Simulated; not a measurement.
# F6KRb2Bi, r2SCAN: a self-consistent calculation at fixed positions

Program: an electronic-structure code (development build), plane waves with its own PAW datasets. The cell is strained, with displaced atoms. It was generated, and needn't be a real material.

## Input

Lengths are in Å, energies in eV and positions fractional. Keys for the starting density, mixing and convergence are left out.

```yaml
crystal:
  lattice:
    - [-0.010643, 4.845807, 4.865507]
    - [4.818858, 0.0175, 4.837365]
    - [4.837217, 4.836024, -0.00086]
  atoms:
    - { symbol: F, position: [0.758549, 0.230372, 0.236961] }
    - { symbol: F, position: [0.234159, 0.744343, 0.238317] }
    - { symbol: F, position: [0.223666, 0.779072, 0.743965] }
    - { symbol: F, position: [0.756924, 0.218812, 0.783126] }
    - { symbol: F, position: [0.243468, 0.239773, 0.760276] }
    - { symbol: F, position: [0.774721, 0.764549, 0.225561] }
    - { symbol: K, position: [0.491076, 0.515584, 0.487681] }
    - { symbol: Rb, position: [0.252864, 0.236895, 0.24573] }
    - { symbol: Rb, position: [0.752951, 0.738405, 0.743649] }
    - { symbol: Bi, position: [0.998231, 0.01511, 0.014656] }
kpoints:
  mp_grid: { grid: [3, 3, 3], shift: [0.5, 0.0, 0.0] }
magnetization:
  spin_polarized: false
scf:
  occupations: { method: methfessel_paxton, width: 0.0415 }
  lower_state_search: "off"
hamiltonian:
  pseudopotentials: { kind: paw }
  xc: r2scan
basis:
  ecutwfc: 500
```

## Result

- Free energy: -25378.2662 eV per cell, -2537.8266 eV per atom (its zero depends on the PAW datasets)
- Energy extrapolated to zero smearing: -25378.2662 eV per cell
- Valence electrons: 84
- k-points at the start of the run: 14
- Spin: not polarised

Electrons near each atom are the smooth valence density's integral over a sphere (radii in Å: F 0.96, K 1.40, Rb 1.40, Bi 1.40). The spheres may overlap, only waves up to 11 Å⁻¹ are summed, and the values aren't ionic charges.

| Atom | Electrons |
|---|---|
| F 1 | 6.73 |
| F 2 | 6.72 |
| F 3 | 6.69 |
| F 4 | 6.69 |
| F 5 | 6.70 |
| F 6 | 6.70 |
| K 7 | 7.90 |
| Rb 8 | 7.42 |
| Rb 9 | 7.42 |
| Bi 10 | 12.59 |

Long-wave Fourier components of the smooth valence density, as its integral over the cell times exp(-iG·r), in electrons:

| h k l | d, Å | Re | Im |
|---|---|---|---|
| 1 0 0 | 5.606 | 8.22 | -0.31 |
| 0 0 1 | 5.591 | 7.97 | -1.57 |
| 1 1 1 | 5.590 | 7.82 | -1.99 |
| 0 1 0 | 5.563 | 8.65 | -0.27 |
| 1 1 0 | 4.852 | 18.5 | 1.19 |
| 0 1 1 | 4.833 | 18.5 | -2.90 |
| 1 0 1 | 4.832 | 18.5 | 1.70 |
| 1 0 -1 | 3.434 | 12.6 | 2.61 |
| 2 1 1 | 3.433 | 12.5 | 1.22 |
| 1 1 2 | 3.420 | 12.5 | -2.08 |
| 1 -1 0 | 3.414 | 12.7 | 0.36 |
| 0 1 -1 | 3.414 | 12.7 | -3.10 |
| 1 2 1 | 3.414 | 12.0 | 1.02 |
| 2 1 0 | 2.933 | 1.07 | -0.11 |

This state isn't known to be the ground state.
